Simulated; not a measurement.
# PtCO2, PBE: a self-consistent calculation at fixed positions

Program: an electronic-structure code (development build), plane waves with its own PAW datasets. The system is an isolated atom, molecule or cluster in a periodic box.

## Input

Lengths are in Å, energies in eV and positions fractional. Keys for the starting density, mixing and convergence are left out.

```yaml
crystal:
  lattice:
    - [9.87093, 0.0, 0.0]
    - [0.0, 9.750358, 0.0]
    - [0.0, 0.0, 12.531253]
  atoms:
    - { symbol: Pt, position: [0.521272913, 0.533568494, 0.443023702] }
    - { symbol: C, position: [0.449851712, 0.454207889, 0.594221914] }
    - { symbol: O, position: [0.417521007, 0.422684027, 0.671116655] }
    - { symbol: O, position: [0.582478993, 0.577315973, 0.328883345] }
kpoints:
  mp_grid: { grid: [1, 1, 1], shift: [0.0, 0.0, 0.0] }
magnetization:
  spin_polarized: false
scf:
  occupations: { method: fermi_dirac }
  lower_state_search: "off"
hamiltonian:
  pseudopotentials: { kind: paw }
  xc: pbe
basis:
  ecutwfc: 420
```

## Result

- Free energy: -13901.4688 eV per cell, -3475.3672 eV per atom (its zero depends on the PAW datasets)
- Energy extrapolated to zero smearing: -13901.3180 eV per cell
- Valence electrons: 34
- k-points at the start of the run: 1
- Spin: not polarised

Electrons near each atom are the smooth valence density's integral over a sphere (radii in Å: Pt 1.40, C 1.06, O 0.95). The spheres may overlap, only waves up to 11 Å⁻¹ are summed, and the values aren't ionic charges.

| Atom | Electrons |
|---|---|
| Pt 1 | 17.68 |
| C 2 | 5.27 |
| O 3 | 6.13 |
| O 4 | 5.78 |

Long-wave Fourier components of the smooth valence density, as its integral over the cell times exp(-iG·r), in electrons:

| h k l | d, Å | Re | Im |
|---|---|---|---|
| 0 0 1 | 12.531 | -25.0 | -4.17 |
| 1 0 0 | 9.871 | -30.6 | 1.22 |
| 0 1 0 | 9.750 | -30.5 | 2.61 |
| 1 0 1 | 7.754 | 29.2 | 2.77 |
| 1 0 -1 | 7.754 | 16.5 | -5.18 |
| 0 1 1 | 7.695 | 29.2 | 1.43 |
| 0 1 -1 | 7.695 | 16.2 | -6.33 |
| 1 1 0 | 6.937 | 24.1 | -3.62 |
| 1 -1 0 | 6.937 | 30.9 | 1.33 |
| 0 0 2 | 6.266 | 7.08 | 7.40 |
| 1 1 1 | 6.069 | -30.0 | -0.25 |
| 1 1 -1 | 6.069 | -7.78 | 7.16 |
| 1 -1 1 | 6.069 | -22.6 | -4.91 |
| 1 -1 -1 | 6.069 | -22.7 | 2.50 |

This state isn't known to be the ground state.
